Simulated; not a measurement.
# S2Tl4, PBE: a self-consistent calculation at fixed positions

Program: an electronic-structure code (development build), plane waves with its own PAW datasets. The cell is strained, with displaced atoms. It was generated, and needn't be a real material.

## Input

Lengths are in Å, energies in eV and positions fractional. Keys for the starting density, mixing and convergence are left out.

```yaml
crystal:
  lattice:
    - [6.034416, -0.007537, -0.019904]
    - [-3.023735, 5.24277, 0.003163]
    - [-0.026001, -0.01024, 7.874501]
  atoms:
    - { symbol: S, position: [0.34659, 0.647176, 0.249674] }
    - { symbol: S, position: [0.636945, 0.35859, 0.728013] }
    - { symbol: Tl, position: [0.054878, 0.058119, 0.000197] }
    - { symbol: Tl, position: [0.043472, 0.046496, 0.51797] }
    - { symbol: Tl, position: [0.684178, 0.35849, 0.263138] }
    - { symbol: Tl, position: [0.315399, 0.721243, 0.730967] }
kpoints:
  mp_grid: { grid: [4, 4, 3], shift: [0.5, 0.5, 0.5] }
magnetization:
  spin_polarized: false
scf:
  occupations: { method: fermi_dirac, width: 0.0759 }
  lower_state_search: "off"
hamiltonian:
  pseudopotentials: { kind: paw }
  xc: pbe
basis:
  ecutwfc: 420
```

## Result

- Free energy: -47580.3554 eV per cell, -7930.0592 eV per atom (its zero depends on the PAW datasets)
- Energy extrapolated to zero smearing: -47580.3543 eV per cell
- Valence electrons: 64
- k-points at the start of the run: 24
- Spin: not polarised

Electrons near each atom are the smooth valence density's integral over a sphere (radii in Å: S 1.32, Tl 1.40). The spheres may overlap, only waves up to 11 Å⁻¹ are summed, and the values aren't ionic charges.

| Atom | Electrons |
|---|---|
| S 1 | 4.99 |
| S 2 | 4.99 |
| Tl 3 | 11.08 |
| Tl 4 | 11.09 |
| Tl 5 | 11.10 |
| Tl 6 | 11.10 |

Long-wave Fourier components of the smooth valence density, as its integral over the cell times exp(-iG·r), in electrons:

| h k l | d, Å | Re | Im |
|---|---|---|---|
| 0 0 1 | 7.874 | -3.03 | 1.18 |
| 0 1 0 | 5.239 | 4.98 | -4.34 |
| 1 -1 0 | 5.235 | 4.80 | -3.13 |
| 1 0 0 | 5.223 | 5.24 | -6.47 |
| 1 -1 -1 | 4.368 | 6.61 | 2.44 |
| 0 1 -1 | 4.367 | 10.2 | -5.77 |
| 1 0 -1 | 4.367 | -9.60 | -1.49 |
| 0 1 1 | 4.357 | -8.48 | 4.40 |
| 1 -1 1 | 4.351 | -3.79 | -1.13 |
| 1 0 1 | 4.339 | 11.5 | -0.07 |
| 0 0 2 | 3.937 | -7.39 | -3.66 |
| 1 0 -2 | 3.155 | 25.2 | -3.29 |
| 1 -1 -2 | 3.153 | 23.6 | 3.33 |
| 0 1 -2 | 3.151 | 21.2 | -4.58 |

This state isn't known to be the ground state.
